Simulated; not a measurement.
# Hg4InLu3, revPBE: a self-consistent calculation at fixed positions

Program: an electronic-structure code (development build), plane waves with its own PAW datasets. The cell is a stack of two films. It was generated, and needn't be a real material.

## Input

Lengths are in Å, energies in eV and positions fractional. Keys for the starting density, mixing and convergence are left out.

```yaml
crystal:
  lattice:
    - [3.642455, 0.005602, -0.003435]
    - [0.911908, 3.417359, 0.003032]
    - [-0.015602, 0.018916, 16.66593]
  atoms:
    - { symbol: Hg, position: [0.737389, 0.872092, 0.066583] }
    - { symbol: In, position: [0.099364, 0.090177, 0.181845] }
    - { symbol: Hg, position: [0.432395, 0.086492, 0.334836] }
    - { symbol: Hg, position: [0.419613, 0.091139, 0.563511] }
    - { symbol: Hg, position: [0.41432, 0.114719, 0.813963] }
    - { symbol: Lu, position: [0.983084, 0.513296, 0.450402] }
    - { symbol: Lu, position: [0.923359, 0.639356, 0.702449] }
    - { symbol: Lu, position: [0.952107, 0.602091, 0.924052] }
kpoints:
  mp_grid: { grid: [5, 5, 1], shift: [0.5, 0.5, 0.0] }
magnetization:
  spin_polarized: false
scf:
  occupations: { method: gaussian, width: 0.0123 }
  lower_state_search: "off"
hamiltonian:
  pseudopotentials: { kind: paw }
  xc: revpbe
basis:
  ecutwfc: 420
```

## Result

- Free energy: -105122.2874 eV per cell, -13140.2859 eV per atom (its zero depends on the PAW datasets)
- Energy extrapolated to zero smearing: -105122.2866 eV per cell
- Valence electrons: 168
- k-points at the start of the run: 13
- Spin: not polarised

Electrons near each atom are the smooth valence density's integral over a sphere (radii in Å: Hg 1.40, In 1.40, Lu 1.40). The spheres may overlap, only waves up to 11 Å⁻¹ are summed, and the values aren't ionic charges.

| Atom | Electrons |
|---|---|
| Hg 1 | 18.75 |
| In 2 | 11.45 |
| Hg 3 | 18.65 |
| Hg 4 | 18.70 |
| Hg 5 | 18.81 |
| Lu 6 | 22.88 |
| Lu 7 | 22.78 |
| Lu 8 | 22.89 |

Long-wave Fourier components of the smooth valence density, as its integral over the cell times exp(-iG·r), in electrons:

| h k l | d, Å | Re | Im |
|---|---|---|---|
| 0 0 1 | 16.666 | -5.97 | 16.5 |
| 0 0 2 | 8.333 | 8.98 | 13.2 |
| 0 0 3 | 5.555 | -3.10 | -13.5 |
| 0 0 4 | 4.167 | -4.96 | 6.45 |
| 1 0 0 | 3.518 | 21.3 | 5.26 |
| 1 0 -1 | 3.444 | 12.9 | 9.96 |
| 1 0 1 | 3.440 | 3.51 | 24.9 |
| 0 1 0 | 3.416 | 5.70 | 8.24 |
| 0 1 1 | 3.348 | -6.05 | -0.36 |
| 0 1 -1 | 3.345 | 19.6 | 36.6 |
| 0 0 5 | 3.333 | -19.7 | 6.93 |
| 1 0 -2 | 3.244 | 1.26 | 11.9 |
| 1 0 2 | 3.238 | 22.4 | 13.4 |
| 0 1 2 | 3.163 | -6.91 | -8.69 |

This state isn't known to be the ground state.
